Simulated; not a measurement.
# Mo2O8Cl2Fe2, PBE +U: a self-consistent calculation at fixed positions

Program: an electronic-structure code (development build), plane waves with its own PAW datasets. The cell matches entry 1530888 of the Crystallography Open Database, at 1.020 times its volume per atom.

## Input

Lengths are in Å, energies in eV and positions fractional. Keys for the starting density, mixing and convergence are left out.

```yaml
crystal:
  lattice:
    - [6.72852306, 0.0, 0.0]
    - [0.0, 6.72852306, 0.0]
    - [0.0, 0.0, 5.12190688]
  atoms:
    - { symbol: Mo, position: [0.75, 0.25, 0.0], spin: 2.0 }
    - { symbol: Mo, position: [0.25, 0.75, 0.0], spin: 2.0 }
    - { symbol: O, position: [0.25, 0.9608, 0.2067], spin: 0.0 }
    - { symbol: O, position: [0.5392, 0.25, 0.2067], spin: 0.0 }
    - { symbol: O, position: [0.25, 0.5392, 0.2067], spin: 0.0 }
    - { symbol: O, position: [0.9608, 0.25, 0.2067], spin: 0.0 }
    - { symbol: O, position: [0.75, 0.0392, 0.7933], spin: 0.0 }
    - { symbol: O, position: [0.0392, 0.75, 0.7933], spin: 0.0 }
    - { symbol: O, position: [0.75, 0.4608, 0.7933], spin: 0.0 }
    - { symbol: O, position: [0.4608, 0.75, 0.7933], spin: 0.0 }
    - { symbol: Cl, position: [0.25, 0.25, 0.7091], spin: 0.0 }
    - { symbol: Cl, position: [0.75, 0.75, 0.2909], spin: 0.0 }
    - { symbol: Fe, position: [0.25, 0.25, 0.2704], spin: -4.0 }
    - { symbol: Fe, position: [0.75, 0.75, 0.7296], spin: 4.0 }
kpoints:
  mp_grid: { grid: [3, 3, 4], shift: [0.5, 0.5, 0.0] }
magnetization:
  spin_polarized: true
scf:
  occupations: { method: cold, width: 0.1624 }
hamiltonian:
  pseudopotentials: { kind: paw }
  xc: pbe
  hubbard:
    projectors: all-electron-ortho-atomic
    sites:
      - { species: Fe, l: d, u_eff: 5.65 }
      - { species: Mo, l: d, u_eff: 0.8 }
basis:
  ecutwfc: 420
```

## Result

- Free energy: -25567.2879 eV per cell, -1826.2349 eV per atom (its zero depends on the PAW datasets)
- Energy extrapolated to zero smearing: -25567.2879 eV per cell
- Valence electrons: 122
- k-points at the start of the run: 9
- Spin: collinear
- Total spin moment of the cell: about 0.0 μB

Electrons near each atom are the smooth valence density's integral over a sphere (radii in Å: Mo 1.40, O 0.95, Cl 1.28, Fe 1.40). The spheres may overlap, only waves up to 11 Å⁻¹ are summed, and the values aren't ionic charges. The spin moments are the program's own, from other spheres that don't overlap.

| Atom | Electrons | Spin moment, μB |
|---|---|---|
| Mo 1 | 14.33 | 0.00 |
| Mo 2 | 14.33 | 0.00 |
| O 3 | 5.76 | -0.06 |
| O 4 | 5.76 | -0.06 |
| O 5 | 5.76 | -0.06 |
| O 6 | 5.76 | -0.06 |
| O 7 | 5.76 | 0.06 |
| O 8 | 5.76 | 0.06 |
| O 9 | 5.76 | 0.06 |
| O 10 | 5.76 | 0.06 |
| Cl 11 | 6.26 | -0.13 |
| Cl 12 | 6.26 | 0.13 |
| Fe 13 | 15.57 | -3.92 |
| Fe 14 | 15.57 | 3.92 |

Long-wave Fourier components of the smooth valence density, as its integral over the cell times exp(-iG·r), in electrons:

| h k l | d, Å | Re | Im |
|---|---|---|---|
| 0 0 1 | 5.122 | 26.8 | 0.00 |
| 1 1 0 | 4.758 | -6.00 | 0.00 |
| 1 -1 0 | 4.758 | 6.00 | 0.00 |
| 0 1 1 | 4.075 | -30.7 | 0.00 |
| 0 1 -1 | 4.075 | 30.7 | 0.00 |
| 1 0 1 | 4.075 | -30.7 | 0.00 |
| 1 0 -1 | 4.075 | 30.7 | 0.00 |
| 1 1 1 | 3.486 | 24.8 | 0.00 |
| 1 1 -1 | 3.486 | 24.8 | 0.00 |
| 1 -1 1 | 3.486 | -24.8 | 0.00 |
| 1 -1 -1 | 3.486 | -24.8 | 0.00 |
| 0 2 0 | 3.364 | -50.2 | 0.00 |
| 2 0 0 | 3.364 | -50.2 | 0.00 |
| 0 2 1 | 2.812 | -10.1 | 0.00 |

This state isn't known to be the ground state.
